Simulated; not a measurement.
# Pt4Sr2Cd8, r2SCAN: a self-consistent calculation at fixed positions

Program: an electronic-structure code (development build), plane waves with its own PAW datasets. The cell is strained, with displaced atoms. It was generated, and needn't be a real material.

## Input

Lengths are in Å, energies in eV and positions fractional. Keys for the starting density, mixing and convergence are left out.

```yaml
crystal:
  lattice:
    - [8.215532, -0.077063, 0.006902]
    - [-0.077063, 8.258754, -0.036305]
    - [0.003756, -0.019758, 4.414776]
  atoms:
    - { symbol: Pt, position: [0.271347, 0.289674, 0.941721] }
    - { symbol: Pt, position: [0.239985, 0.773581, 0.476621] }
    - { symbol: Pt, position: [0.711615, 0.754779, 0.027171] }
    - { symbol: Pt, position: [0.783, 0.21441, 0.504911] }
    - { symbol: Sr, position: [0.01424, 0.996128, 0.046631] }
    - { symbol: Sr, position: [0.509371, 0.482772, 0.486468] }
    - { symbol: Cd, position: [0.848859, 0.374691, 0.014261] }
    - { symbol: Cd, position: [0.090301, 0.36074, 0.529635] }
    - { symbol: Cd, position: [0.144059, 0.583473, 0.97578] }
    - { symbol: Cd, position: [0.904873, 0.639735, 0.533446] }
    - { symbol: Cd, position: [0.350197, 0.110015, 0.518817] }
    - { symbol: Cd, position: [0.601251, 0.149376, 0.003023] }
    - { symbol: Cd, position: [0.666966, 0.931068, 0.570023] }
    - { symbol: Cd, position: [0.397261, 0.847994, 0.995982] }
kpoints:
  mp_grid: { grid: [3, 2, 4], shift: [0.5, 0.5, 0.5] }
magnetization:
  spin_polarized: false
scf:
  occupations: { method: fermi_dirac }
  lower_state_search: "off"
hamiltonian:
  pseudopotentials: { kind: paw }
  xc: r2scan
basis:
  ecutwfc: 500
```

## Result

- Free energy: -123408.0994 eV per cell, -8814.8642 eV per atom (its zero depends on the PAW datasets)
- Energy extrapolated to zero smearing: -123408.0070 eV per cell
- Valence electrons: 252
- k-points at the start of the run: 12
- Spin: not polarised

Electrons near each atom are the smooth valence density's integral over a sphere (radii in Å: Pt 1.40, Sr 1.40, Cd 1.40). The spheres may overlap, only waves up to 11 Å⁻¹ are summed, and the values aren't ionic charges.

| Atom | Electrons |
|---|---|
| Pt 1 | 17.19 |
| Pt 2 | 17.05 |
| Pt 3 | 17.02 |
| Pt 4 | 17.20 |
| Sr 5 | 8.01 |
| Sr 6 | 8.00 |
| Cd 7 | 18.94 |
| Cd 8 | 19.03 |
| Cd 9 | 18.92 |
| Cd 10 | 18.80 |
| Cd 11 | 18.92 |
| Cd 12 | 18.94 |
| Cd 13 | 19.03 |
| Cd 14 | 18.95 |

Long-wave Fourier components of the smooth valence density, as its integral over the cell times exp(-iG·r), in electrons:

| h k l | d, Å | Re | Im |
|---|---|---|---|
| 0 1 0 | 8.257 | 2.54 | -7.75 |
| 1 0 0 | 8.214 | 1.60 | 1.01 |
| 1 -1 0 | 5.879 | -56.0 | 10.9 |
| 1 1 0 | 5.770 | -47.7 | 6.85 |
| 0 0 1 | 4.415 | 0.81 | 15.0 |
| 0 2 0 | 4.129 | -33.9 | 5.61 |
| 2 0 0 | 4.107 | -39.6 | 0.72 |
| 0 1 -1 | 3.908 | -11.7 | 2.85 |
| 1 0 1 | 3.891 | -9.15 | -0.04 |
| 1 0 -1 | 3.886 | -15.8 | 0.08 |
| 0 1 1 | 3.879 | -2.53 | 2.47 |
| 1 -2 0 | 3.717 | -0.70 | -1.40 |
| 2 -1 0 | 3.705 | -11.6 | 1.44 |
| 1 2 0 | 3.662 | 6.17 | 1.20 |

This state isn't known to be the ground state.
